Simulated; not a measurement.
# La2NiO4, r2SCAN +U: a self-consistent calculation at fixed positions

Program: an electronic-structure code (development build), plane waves with its own PAW datasets. The cell matches entry 1533571 of the Crystallography Open Database, at 0.999 times its volume per atom.

## Input

Lengths are in Å, energies in eV and positions fractional. Keys for the starting density, mixing and convergence are left out.

```yaml
crystal:
  lattice:
    - [-1.94126565, 1.94126565, 6.3735465]
    - [1.94126565, -1.94126565, 6.3735465]
    - [1.94126565, 1.94126565, -6.3735465]
  atoms:
    - { symbol: La, position: [0.3618, 0.3618, 0.0] }
    - { symbol: La, position: [0.6382, 0.6382, 0.0] }
    - { symbol: Ni, position: [0.0, 0.0, 0.0] }
    - { symbol: O, position: [0.5, 0.0, 0.5] }
    - { symbol: O, position: [0.0, 0.5, 0.5] }
    - { symbol: O, position: [0.175, 0.175, 0.0] }
    - { symbol: O, position: [0.825, 0.825, 0.0] }
kpoints:
  mp_grid: { grid: [5, 5, 7], shift: [0.5, 0.5, 0.0] }
magnetization:
  spin_polarized: true
scf:
  occupations: { method: methfessel_paxton, width: 0.2391 }
hamiltonian:
  pseudopotentials: { kind: paw }
  xc: r2scan
  hubbard:
    projectors: all-electron-ortho-atomic
    sites: [{ species: Ni, l: d, u_eff: 4.84 }]
basis:
  ecutwfc: 500
```

## Result

- Free energy: -20658.2483 eV per cell, -2951.1783 eV per atom (its zero depends on the PAW datasets)
- Energy extrapolated to zero smearing: -20658.2485 eV per cell
- Valence electrons: 64
- k-points at the start of the run: 54
- Spin: collinear
- Total spin moment of the cell: about 2.0 μB

Electrons near each atom are the smooth valence density's integral over a sphere (radii in Å: La 1.40, Ni 1.38, O 0.95). The spheres may overlap, only waves up to 11 Å⁻¹ are summed, and the values aren't ionic charges. The spin moments are the program's own, from other spheres that don't overlap.

| Atom | Electrons | Spin moment, μB |
|---|---|---|
| La 1 | 8.14 | 0.00 |
| La 2 | 8.14 | 0.00 |
| Ni 3 | 18.14 | 1.71 |
| O 4 | 5.80 | 0.07 |
| O 5 | 5.80 | 0.07 |
| O 6 | 5.65 | 0.04 |
| O 7 | 5.65 | 0.04 |

Eigenvalues of the Hubbard occupation matrices (spin up; spin down):

- Ni 3 3d: 0.99 0.99 0.99 0.99 0.99; 0.10 0.16 0.99 0.99 0.99

Long-wave Fourier components of the smooth valence density, as its integral over the cell times exp(-iG·r), in electrons:

| h k l | d, Å | Re | Im |
|---|---|---|---|
| 1 1 -1 | 6.373 | 18.6 | 0.00 |
| 0 1 0 | 3.714 | 12.2 | 0.00 |
| 0 1 -1 | 3.714 | 12.2 | 0.00 |
| 1 0 0 | 3.714 | 12.2 | 0.00 |
| 1 0 -1 | 3.714 | 12.2 | 0.00 |
| 2 2 -2 | 3.187 | 12.1 | 0.00 |
| 1 2 -2 | 2.866 | 10.8 | 0.00 |
| 1 2 -1 | 2.866 | 10.8 | 0.00 |
| 2 1 -2 | 2.866 | 10.8 | 0.00 |
| 2 1 -1 | 2.866 | 10.8 | 0.00 |
| 0 0 1 | 2.745 | 19.8 | 0.00 |
| 1 -1 0 | 2.745 | 19.8 | 0.00 |
| 0 2 -1 | 2.521 | -1.43 | 0.00 |
| 1 1 0 | 2.521 | -1.43 | 0.00 |

This state isn't known to be the ground state.
